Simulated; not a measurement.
# PbVO3, PBE0: a self-consistent calculation at fixed positions

Program: an electronic-structure code (development build), plane waves with its own PAW datasets. The cell is strained, with displaced atoms. It was generated, and needn't be a real material.

## Input

Lengths are in Å, energies in eV and positions fractional. Keys for the starting density, mixing and convergence are left out.

```yaml
crystal:
  lattice:
    - [3.779568, -0.013429, 0.019793]
    - [-0.013429, 3.7848, -0.016176]
    - [0.024424, -0.019962, 4.673942]
  atoms:
    - { symbol: Pb, position: [0.992036, 0.001178, 0.00578] }
    - { symbol: V, position: [0.498322, 0.502394, 0.575875], spin: 2.0 }
    - { symbol: O, position: [0.49869, 0.491999, 0.219597] }
    - { symbol: O, position: [0.498027, 0.002629, 0.689042] }
    - { symbol: O, position: [0.992357, 0.492729, 0.693288] }
kpoints:
  mp_grid: { grid: [5, 5, 4], shift: [0, 0, 0] }
magnetization:
  spin_polarized: true
scf:
  occupations: { method: fermi_dirac }
hamiltonian:
  pseudopotentials: { kind: paw }
  xc: pbe0
basis:
  ecutwfc: 420
```

## Result

- Free energy: -16522.5552 eV per cell, -3304.5110 eV per atom (its zero depends on the PAW datasets)
- Energy extrapolated to zero smearing: -16522.5552 eV per cell
- Valence electrons: 45
- k-points at the start of the run: 51
- Spin: collinear
- Total spin moment of the cell: about 1.0 μB

Electrons near each atom are the smooth valence density's integral over a sphere (radii in Å: Pb 1.40, V 1.40, O 0.95). The spheres may overlap, only waves up to 11 Å⁻¹ are summed, and the values aren't ionic charges. The spin moments are the program's own, from other spheres that don't overlap.

| Atom | Electrons | Spin moment, μB |
|---|---|---|
| Pb 1 | 11.90 | 0.00 |
| V 2 | 13.46 | 0.72 |
| O 3 | 5.73 | -0.08 |
| O 4 | 5.76 | 0.01 |
| O 5 | 5.76 | 0.01 |

Long-wave Fourier components of the smooth valence density, as the integral over the cell of the density times exp(-iG·r), in electrons:

| h k l | d, Å | Re | Im |
|---|---|---|---|
| 0 0 1 | 4.674 | -1.79 | 9.10 |
| 0 1 0 | 3.785 | -5.23 | -0.49 |
| 1 0 0 | 3.779 | -5.26 | 0.50 |
| 1 0 1 | 2.954 | 13.7 | 0.81 |
| 0 1 -1 | 2.954 | 13.6 | -0.44 |
| 0 1 1 | 2.929 | 13.5 | 0.24 |
| 1 0 -1 | 2.924 | 13.8 | -0.05 |
| 1 -1 0 | 2.684 | 9.85 | 0.26 |
| 1 1 0 | 2.665 | 9.80 | 0.11 |
| 1 -1 1 | 2.341 | 2.84 | -7.55 |
| 0 0 2 | 2.337 | 0.52 | -12.3 |
| 1 1 1 | 2.316 | 3.42 | -7.20 |
| 1 -1 -1 | 2.314 | 2.98 | 7.80 |
| 1 1 -1 | 2.314 | 2.33 | 8.02 |

This state isn't known to be the ground state. A hybrid can settle in a wrong state on a partly filled d or f shell, so these values are doubtful.
